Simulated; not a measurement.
# BaCo2As2O8, PBE: a self-consistent calculation at fixed positions

Program: an electronic-structure code (development build), plane waves with its own PAW datasets. The cell is disordered. It was generated, and needn't be a real material.

## Input

Lengths are in Å, energies in eV and positions fractional. Keys for the starting density, mixing and convergence are left out.

```yaml
crystal:
  lattice:
    - [6.931479, 0.920115, -0.542799]
    - [0.124799, 4.898064, 0.018213]
    - [-0.794792, -1.582148, 5.340888]
  atoms:
    - { symbol: Ba, position: [0.164411, 0.123836, 0.868564] }
    - { symbol: Co, position: [0.741445, 0.390916, 0.206166] }
    - { symbol: Co, position: [0.29482, 0.722567, 0.224844] }
    - { symbol: As, position: [0.587617, 0.724784, 0.579245] }
    - { symbol: As, position: [0.598877, 0.882507, 0.125191] }
    - { symbol: O, position: [0.929004, 0.791122, 0.078363] }
    - { symbol: O, position: [0.569569, 0.23574, 0.467747] }
    - { symbol: O, position: [0.454141, 0.485333, 0.782771] }
    - { symbol: O, position: [0.891703, 0.718216, 0.558711] }
    - { symbol: O, position: [0.756817, 0.016816, 0.885762] }
    - { symbol: O, position: [0.879307, 0.012911, 0.392997] }
    - { symbol: O, position: [0.023268, 0.34029, 0.462685] }
    - { symbol: O, position: [0.114699, 0.642238, 0.44207] }
kpoints:
  mp_grid: { grid: [3, 4, 4], shift: [0.5, 0.0, 0.5] }
magnetization:
  spin_polarized: false
scf:
  occupations: { method: fermi_dirac }
  lower_state_search: "off"
hamiltonian:
  pseudopotentials: { kind: paw }
  xc: pbe
basis:
  ecutwfc: 420
```

## Result

- Free energy: -30427.3985 eV per cell, -2340.5691 eV per atom (its zero depends on the PAW datasets)
- Energy extrapolated to zero smearing: -30427.1415 eV per cell
- Valence electrons: 122
- k-points at the start of the run: 24
- Spin: not polarised

Electrons near each atom are the smooth valence density's integral over a sphere (radii in Å: Ba 1.40, Co 1.39, As 1.40, O 0.95). The spheres may overlap, only waves up to 11 Å⁻¹ are summed, and the values aren't ionic charges.

| Atom | Electrons |
|---|---|
| Ba 1 | 7.36 |
| Co 2 | 16.28 |
| Co 3 | 16.29 |
| As 4 | 13.86 |
| As 5 | 13.95 |
| O 6 | 5.32 |
| O 7 | 5.38 |
| O 8 | 5.34 |
| O 9 | 5.40 |
| O 10 | 5.45 |
| O 11 | 5.36 |
| O 12 | 5.38 |
| O 13 | 5.41 |

Long-wave Fourier components of the smooth valence density, as its integral over the cell times exp(-iG·r), in electrons:

| h k l | d, Å | Re | Im |
|---|---|---|---|
| 1 0 0 | 6.762 | -10.9 | 20.6 |
| 0 0 1 | 5.271 | -6.19 | -26.9 |
| 0 1 0 | 4.682 | -2.72 | 24.5 |
| 1 0 -1 | 4.679 | -9.25 | -0.40 |
| 0 1 -1 | 4.046 | 4.35 | -6.87 |
| 1 1 0 | 4.027 | 9.74 | -5.01 |
| 1 1 -1 | 3.924 | 6.25 | 15.0 |
| 1 0 1 | 3.778 | 0.10 | -0.75 |
| 1 -1 0 | 3.693 | -7.07 | 13.9 |
| 2 0 0 | 3.381 | -6.55 | -11.3 |
| 2 0 -1 | 3.177 | -19.7 | -14.7 |
| 1 -1 1 | 3.147 | -4.11 | 29.9 |
| 0 1 1 | 3.129 | 17.9 | 2.43 |
| 2 1 -1 | 2.981 | 1.32 | 9.11 |

This state isn't known to be the ground state.
